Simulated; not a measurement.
# C3OH7F, PBE: a self-consistent calculation at fixed positions

Program: an electronic-structure code (development build), plane waves with its own PAW datasets. The system is an isolated atom, molecule or cluster in a periodic box.

## Input

Lengths are in Å, energies in eV and positions fractional. Keys for the starting density, mixing and convergence are left out.

```yaml
crystal:
  lattice:
    - [12.150974, 0.0, 0.0]
    - [0.0, 12.192519, 0.0]
    - [0.0, 0.0, 11.808623]
  atoms:
    - { symbol: C, position: [0.410029687, 0.596039515, 0.417422038] }
    - { symbol: O, position: [0.381928892, 0.54223585, 0.509038363] }
    - { symbol: C, position: [0.489950749, 0.510481697, 0.557614851] }
    - { symbol: C, position: [0.542881535, 0.412796927, 0.506769748] }
    - { symbol: H, position: [0.461193837, 0.660598613, 0.43181706] }
    - { symbol: H, position: [0.340561828, 0.618370007, 0.358812345] }
    - { symbol: H, position: [0.467251356, 0.553580793, 0.350435264] }
    - { symbol: H, position: [0.472895619, 0.48135394, 0.649564736] }
    - { symbol: H, position: [0.547781978, 0.568321181, 0.570292518] }
    - { symbol: H, position: [0.540887765, 0.339401387, 0.559556576] }
    - { symbol: H, position: [0.497413583, 0.391309024, 0.421080454] }
    - { symbol: F, position: [0.659438172, 0.439638902, 0.486161762] }
kpoints:
  mp_grid: { grid: [1, 1, 1], shift: [0.0, 0.0, 0.0] }
magnetization:
  spin_polarized: false
scf:
  occupations: { method: fixed }
  lower_state_search: "off"
hamiltonian:
  pseudopotentials: { kind: paw }
  xc: pbe
basis:
  ecutwfc: 420
```

## Result

- Free energy: -2238.0048 eV per cell, -186.5004 eV per atom (its zero depends on the PAW datasets)
- Valence electrons: 32
- k-points at the start of the run: 1
- Spin: not polarised

Electrons near each atom are the smooth valence density's integral over a sphere (radii in Å: C 1.06, O 0.95, H 0.66, F 0.96). The spheres may overlap, only waves up to 11 Å⁻¹ are summed, and the values aren't ionic charges.

| Atom | Electrons |
|---|---|
| C 1 | 5.09 |
| O 2 | 6.01 |
| C 3 | 4.76 |
| C 4 | 4.58 |
| H 5 | 0.99 |
| H 6 | 0.84 |
| H 7 | 0.81 |
| H 8 | 0.81 |
| H 9 | 0.99 |
| H 10 | 0.88 |
| H 11 | 0.78 |
| F 12 | 6.73 |

Long-wave Fourier components of the smooth valence density, as its integral over the cell times exp(-iG·r), in electrons:

| h k l | d, Å | Re | Im |
|---|---|---|---|
| 0 1 0 | 12.193 | -27.7 | 0.09 |
| 1 0 0 | 12.151 | -24.9 | -0.33 |
| 0 0 1 | 11.809 | -28.8 | -1.52 |
| 1 1 0 | 8.607 | 27.2 | -0.15 |
| 1 -1 0 | 8.607 | 15.8 | 0.45 |
| 0 1 1 | 8.482 | 26.8 | 1.34 |
| 0 1 -1 | 8.482 | 23.4 | -0.32 |
| 1 0 1 | 8.468 | 21.2 | 0.33 |
| 1 0 -1 | 8.468 | 23.4 | -1.10 |
| 1 1 1 | 6.955 | -25.1 | -1.08 |
| 1 1 -1 | 6.955 | -23.7 | 1.62 |
| 1 -1 1 | 6.955 | -12.0 | 1.49 |
| 1 -1 -1 | 6.955 | -16.1 | -0.37 |
| 0 2 0 | 6.096 | 17.6 | 0.05 |

This state isn't known to be the ground state.
